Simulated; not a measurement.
# As, r2SCAN: a self-consistent calculation at fixed positions

Program: an electronic-structure code (development build), plane waves with its own PAW datasets. The system is an isolated atom, molecule or cluster in a periodic box.

## Input

Lengths are in Å, energies in eV and positions fractional. Keys for the starting density, mixing and convergence are left out.

```yaml
crystal:
  lattice:
    - [8.960432, 0.0, 0.0]
    - [0.0, 9.442568, 0.0]
    - [0.0, 0.0, 11.191835]
  atoms:
    - { symbol: As, position: [0.53344, 0.181754, 0.254175] }
kpoints:
  mp_grid: { grid: [1, 1, 1], shift: [0.0, 0.0, 0.0] }
magnetization:
  spin_polarized: false
scf:
  occupations: { method: fermi_dirac }
  lower_state_search: "off"
hamiltonian:
  pseudopotentials: { kind: paw }
  xc: r2scan
basis:
  ecutwfc: 500
```

## Result

- Free energy: -4859.8383 eV per cell, -4859.8383 eV per atom (its zero depends on the PAW datasets)
- Energy extrapolated to zero smearing: -4859.6304 eV per cell
- Valence electrons: 15
- k-points at the start of the run: 1
- Spin: not polarised

Electrons near each atom are the smooth valence density's integral over a sphere (radii in Å: As 1.40). The spheres may overlap, only waves up to 11 Å⁻¹ are summed, and the values aren't ionic charges.

| Atom | Electrons |
|---|---|
| As 1 | 13.44 |

Long-wave Fourier components of the smooth valence density, as its integral over the cell times exp(-iG·r), in electrons:

| h k l | d, Å | Re | Im |
|---|---|---|---|
| 0 0 1 | 11.192 | -0.38 | -14.4 |
| 0 1 0 | 9.443 | 5.92 | -12.9 |
| 1 0 0 | 8.960 | -13.8 | 2.95 |
| 0 1 1 | 7.217 | -12.6 | -5.38 |
| 0 1 -1 | 7.217 | 12.3 | 6.04 |
| 1 0 1 | 6.995 | 3.20 | 13.3 |
| 1 0 -1 | 6.995 | -2.50 | -13.4 |
| 1 1 0 | 6.500 | -2.92 | 13.2 |
| 1 -1 0 | 6.500 | -8.04 | -10.8 |
| 1 1 1 | 5.621 | 12.8 | 2.49 |
| 1 1 -1 | 5.621 | -12.7 | -3.16 |
| 1 -1 1 | 5.621 | -10.3 | 8.05 |
| 1 -1 -1 | 5.621 | 10.7 | -7.50 |
| 0 0 2 | 5.596 | -13.0 | 0.68 |

This state isn't known to be the ground state.
